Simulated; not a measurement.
# TeCu2Na2O6, PBE: a self-consistent calculation at fixed positions

Program: an electronic-structure code (development build), plane waves with its own PAW datasets. The cell is a slab in vacuum. It was generated, and needn't be a real material.

## Input

Lengths are in Å, energies in eV and positions fractional. Keys for the starting density, mixing and convergence are left out.

```yaml
crystal:
  lattice:
    - [6.054355, 0.0, 0.0]
    - [-1.629622, 5.101687, 0.0]
    - [0.0, 0.0, 15.453766]
  atoms:
    - { symbol: Te, position: [0.998794, 0.076372, 0.044729] }
    - { symbol: Cu, position: [0.215526, 0.976065, 0.233457] }
    - { symbol: Cu, position: [0.096088, 0.542382, 0.141856] }
    - { symbol: Na, position: [0.57715, 0.331357, 0.094001] }
    - { symbol: Na, position: [0.725324, 0.245707, 0.283954] }
    - { symbol: O, position: [0.971119, 0.191634, 0.146898] }
    - { symbol: O, position: [0.235031, 0.375751, 0.026382] }
    - { symbol: O, position: [0.407463, 0.432234, 0.224847] }
    - { symbol: O, position: [0.828652, 0.724816, 0.037873] }
    - { symbol: O, position: [0.078158, 0.650014, 0.261238] }
    - { symbol: O, position: [0.262396, 0.945106, 0.106903] }
kpoints:
  mp_grid: { grid: [3, 4, 1], shift: [0.5, 0.5, 0.0] }
magnetization:
  spin_polarized: false
scf:
  occupations: { method: fermi_dirac }
  lower_state_search: "off"
hamiltonian:
  pseudopotentials: { kind: paw }
  xc: pbe
basis:
  ecutwfc: 420
```

## Result

- Free energy: -26596.3154 eV per cell, -2417.8469 eV per atom (its zero depends on the PAW datasets)
- Energy extrapolated to zero smearing: -26596.1509 eV per cell
- Valence electrons: 108
- k-points at the start of the run: 6
- Spin: not polarised

Electrons near each atom are the smooth valence density's integral over a sphere (radii in Å: Te 1.40, Cu 1.40, Na 1.40, O 0.95). The spheres may overlap, only waves up to 11 Å⁻¹ are summed, and the values aren't ionic charges.

| Atom | Electrons |
|---|---|
| Te 1 | 15.41 |
| Cu 2 | 18.90 |
| Cu 3 | 18.92 |
| Na 4 | 8.34 |
| Na 5 | 8.15 |
| O 6 | 5.91 |
| O 7 | 5.67 |
| O 8 | 5.33 |
| O 9 | 5.62 |
| O 10 | 5.56 |
| O 11 | 5.58 |

Long-wave Fourier components of the smooth valence density, as its integral over the cell times exp(-iG·r), in electrons:

| h k l | d, Å | Re | Im |
|---|---|---|---|
| 0 0 1 | 15.454 | 54.7 | -73.7 |
| 0 0 2 | 7.727 | -14.7 | -50.1 |
| 1 0 0 | 5.767 | 31.3 | -26.3 |
| 1 0 1 | 5.403 | -1.81 | -29.2 |
| 1 0 -1 | 5.403 | 43.7 | 7.17 |
| 0 0 3 | 5.151 | -8.69 | -5.05 |
| 0 1 0 | 5.102 | 1.74 | -12.6 |
| 0 1 1 | 4.845 | -8.12 | -7.88 |
| 0 1 -1 | 4.845 | 5.70 | -6.46 |
| 1 0 2 | 4.622 | -13.4 | -3.17 |
| 1 0 -2 | 4.622 | 19.8 | 34.1 |
| 1 -1 0 | 4.574 | -4.05 | -14.2 |
| 1 -1 1 | 4.386 | -6.54 | 15.3 |
| 1 -1 -1 | 4.386 | 25.8 | -12.1 |

This state isn't known to be the ground state.
